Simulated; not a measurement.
# Ge2Zr2S2, a composed functional: a self-consistent calculation at fixed positions

Program: an electronic-structure code (development build), plane waves with its own PAW datasets. The cell is a known structure type with other elements put in, at an estimated volume. It was generated, and needn't be a real material.

## Input

Lengths are in Å, energies in eV and positions fractional. Keys for the starting density, mixing and convergence are left out.

```yaml
crystal:
  lattice:
    - [3.516823, 0.0, 0.0]
    - [0.0, 3.516823, 0.0]
    - [0.0, 0.0, 7.735062]
  atoms:
    - { symbol: Ge, position: [0.0, 0.0, 0.0] }
    - { symbol: Ge, position: [0.5, 0.5, 0.0] }
    - { symbol: Zr, position: [0.0, 0.5, 0.275] }
    - { symbol: Zr, position: [0.5, 0.0, 0.725] }
    - { symbol: S, position: [0.0, 0.5, 0.617] }
    - { symbol: S, position: [0.5, 0.0, 0.383] }
kpoints:
  mp_grid: { grid: [5, 5, 3], shift: [0.5, 0.5, 0.5] }
magnetization:
  spin_polarized: false
scf:
  occupations: { method: gaussian, width: 0.0419 }
  lower_state_search: "off"
hamiltonian:
  pseudopotentials: { kind: paw }
  xc: { exchange: r2scan, correlation: pbe }
total_charge: -1
basis:
  ecutwfc: 500
```

## Result

- Free energy: -18797.5028 eV per cell, -3132.9171 eV per atom (its zero depends on the PAW datasets)
- Energy extrapolated to zero smearing: -18797.5019 eV per cell
- Valence electrons: 65
- k-points at the start of the run: 12
- Spin: not polarised

Electrons near each atom are the smooth valence density's integral over a sphere (radii in Å: Ge 1.40, Zr 1.40, S 1.32). The spheres may overlap, only waves up to 11 Å⁻¹ are summed, and the values aren't ionic charges.

| Atom | Electrons |
|---|---|
| Ge 1 | 13.68 |
| Ge 2 | 13.68 |
| Zr 3 | 10.33 |
| Zr 4 | 10.33 |
| S 5 | 5.74 |
| S 6 | 5.74 |

Long-wave Fourier components of the smooth valence density, as its integral over the cell times exp(-iG·r), in electrons:

| h k l | d, Å | Re | Im |
|---|---|---|---|
| 0 0 1 | 7.735 | 15.0 | 0.00 |
| 0 0 2 | 3.868 | 8.23 | 0.00 |
| 0 1 1 | 3.201 | 0.00 | 8.71 |
| 0 1 -1 | 3.201 | 0.00 | -8.71 |
| 1 0 1 | 3.201 | 0.00 | -8.71 |
| 1 0 -1 | 3.201 | 0.00 | 8.71 |
| 0 1 2 | 2.602 | 0.00 | 1.08 |
| 0 1 -2 | 2.602 | 0.00 | -1.08 |
| 1 0 2 | 2.602 | 0.00 | -1.08 |
| 1 0 -2 | 2.602 | 0.00 | 1.08 |
| 0 0 3 | 2.578 | 24.2 | 0.00 |
| 1 1 0 | 2.487 | 4.44 | 0.00 |
| 1 -1 0 | 2.487 | 4.44 | 0.00 |
| 1 1 1 | 2.367 | 20.4 | 0.00 |

This state isn't known to be the ground state.
